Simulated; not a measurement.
# H2Hf, r2SCAN0: a self-consistent calculation at fixed positions

Program: an electronic-structure code (development build), plane waves with its own PAW datasets. The cell is strained, with displaced atoms. It was generated, and needn't be a real material.

## Input

Lengths are in Å, energies in eV and positions fractional. Keys for the starting density, mixing and convergence are left out.

```yaml
crystal:
  lattice:
    - [-1.766329, 1.753112, 2.229604]
    - [1.773511, -1.761913, 2.242351]
    - [1.768619, 1.764203, -2.236623]
  atoms:
    - { symbol: H, position: [0.909331, 0.385729, 0.518808] }
    - { symbol: H, position: [0.303806, 0.798263, 0.623349] }
    - { symbol: Hf, position: [0.985898, 0.076512, 0.027961] }
kpoints:
  mp_grid: { grid: [4, 4, 5], shift: [0, 0, 0] }
magnetization:
  spin_polarized: false
scf:
  occupations: { method: fermi_dirac, width: 0.0472 }
hamiltonian:
  pseudopotentials: { kind: paw }
  xc: r2scan0
basis:
  ecutwfc: 500
```

## Result

The hybrid ran on the mesh above. Its free energy and density were then corrected to a 6×6×7 mesh, by adding the change that an r2SCAN run showed between the two meshes.

- Free energy: -15760.8477 eV per cell, -5253.6159 eV per atom (its zero depends on the PAW datasets)
- Valence electrons: 28
- k-points at the start of the run: 42
- Spin: not polarised

Electrons near each atom are the smooth valence density's integral over a sphere (radii in Å: H 0.66, Hf 1.40). The spheres may overlap, only waves up to 11 Å⁻¹ are summed, and the values aren't ionic charges.

| Atom | Electrons |
|---|---|
| H 1 | 0.79 |
| H 2 | 0.74 |
| Hf 3 | 24.11 |

Long-wave Fourier components of the smooth valence density, as its integral over the cell times exp(-iG·r), in electrons:

| h k l | d, Å | Re | Im |
|---|---|---|---|
| 0 1 0 | 2.781 | 14.2 | -7.40 |
| 1 0 -1 | 2.772 | 15.0 | 4.49 |
| 0 1 -1 | 2.770 | 16.4 | -5.03 |
| 1 0 0 | 2.759 | 16.6 | 1.24 |
| 0 0 1 | 2.498 | 13.9 | -2.17 |
| 1 -1 0 | 2.494 | 11.6 | 8.29 |
| 1 1 -1 | 2.236 | 12.9 | -2.45 |
| 1 -1 -1 | 1.771 | 8.34 | 7.23 |
| 1 -1 1 | 1.759 | 10.2 | 3.54 |
| 0 2 -1 | 1.669 | 7.13 | -7.08 |
| 1 1 -2 | 1.666 | 9.68 | -0.51 |
| 1 1 0 | 1.665 | 8.98 | -4.24 |
| 2 0 -1 | 1.661 | 9.09 | 2.88 |
| 1 -2 0 | 1.493 | 3.97 | 6.75 |

This state isn't known to be the ground state.
